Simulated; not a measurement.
# Pb4Cr2O9, a composed functional: a self-consistent calculation at fixed positions

Program: an electronic-structure code (development build), plane waves with its own PAW datasets. The cell is a crystal's, with a point defect. It was generated, and needn't be a real material.

## Input

Lengths are in Å, energies in eV and positions fractional. Keys for the starting density, mixing and convergence are left out.

```yaml
crystal:
  lattice:
    - [0.101126, 5.420782, 0.012677]
    - [6.956531, -2.585646, 0.03843]
    - [3.002613, 0.039767, -6.24557]
  atoms:
    - { symbol: Pb, position: [0.475037, 0.959693, 0.771698] }
    - { symbol: Pb, position: [0.517078, 0.038577, 0.229447] }
    - { symbol: Pb, position: [0.856291, 0.71756, 0.611907] }
    - { symbol: Pb, position: [0.145863, 0.288449, 0.38454] }
    - { symbol: Cr, position: [0.172785, 0.335835, 0.841844] }
    - { symbol: Cr, position: [0.833501, 0.661365, 0.157328] }
    - { symbol: O, position: [0.093293, 0.187605, 0.097331] }
    - { symbol: O, position: [0.904795, 0.812413, 0.903802] }
    - { symbol: O, position: [0.291496, 0.5944, 0.79417] }
    - { symbol: O, position: [0.696477, 0.40327, 0.201377] }
    - { symbol: O, position: [0.385788, 0.290252, 0.735187] }
    - { symbol: O, position: [0.094436, 0.713475, 0.267192] }
    - { symbol: O, position: [0.904268, 0.283013, 0.731042] }
    - { symbol: O, position: [0.739275, 0.00255, 0.49937] }
    - { symbol: O, position: [0.256963, 0.003144, 0.494867] }
kpoints:
  mp_grid: { grid: [4, 3, 3], shift: [0.0, 0.0, 0.5] }
magnetization:
  spin_polarized: false
scf:
  occupations: { method: fermi_dirac }
  lower_state_search: "off"
hamiltonian:
  pseudopotentials: { kind: paw }
  xc: { exchange: { pbe: 0.59, rpbe: 0.41 }, correlation: pbesol }
basis:
  ecutwfc: 420
```

## Result

- Free energy: -59607.3297 eV per cell, -3973.8220 eV per atom (its zero depends on the PAW datasets)
- Energy extrapolated to zero smearing: -59607.3066 eV per cell
- Valence electrons: 138
- k-points at the start of the run: 19
- Spin: not polarised

Electrons near each atom are the smooth valence density's integral over a sphere (radii in Å: Pb 1.40, Cr 1.40, O 0.95). The spheres may overlap, only waves up to 11 Å⁻¹ are summed, and the values aren't ionic charges.

| Atom | Electrons |
|---|---|
| Pb 1 | 11.98 |
| Pb 2 | 11.99 |
| Pb 3 | 11.93 |
| Pb 4 | 11.92 |
| Cr 5 | 17.13 |
| Cr 6 | 15.88 |
| O 7 | 5.75 |
| O 8 | 5.74 |
| O 9 | 5.66 |
| O 10 | 5.65 |
| O 11 | 5.80 |
| O 12 | 5.71 |
| O 13 | 5.68 |
| O 14 | 5.72 |
| O 15 | 5.73 |

Long-wave Fourier components of the smooth valence density, as its integral over the cell times exp(-iG·r), in electrons:

| h k l | d, Å | Re | Im |
|---|---|---|---|
| 0 1 0 | 6.332 | 7.10 | -5.62 |
| 0 0 1 | 6.265 | -1.59 | 5.21 |
| 0 1 1 | 5.885 | -8.61 | -0.66 |
| 1 0 0 | 5.045 | 13.3 | -4.37 |
| 1 -1 0 | 4.920 | 5.53 | -3.64 |
| 1 0 1 | 4.294 | 12.5 | -3.67 |
| 1 -1 -1 | 4.235 | 20.0 | -4.60 |
| 0 1 -1 | 3.727 | -12.2 | 1.55 |
| 1 0 -1 | 3.644 | -11.0 | 3.92 |
| 1 -1 1 | 3.585 | -16.3 | 3.98 |
| 1 1 1 | 3.523 | -6.30 | -2.41 |
| 0 2 1 | 3.489 | -24.2 | -4.93 |
| 0 1 2 | 3.455 | 25.5 | 5.51 |
| 1 -2 -1 | 3.407 | -14.2 | -1.22 |

This state isn't known to be the ground state.
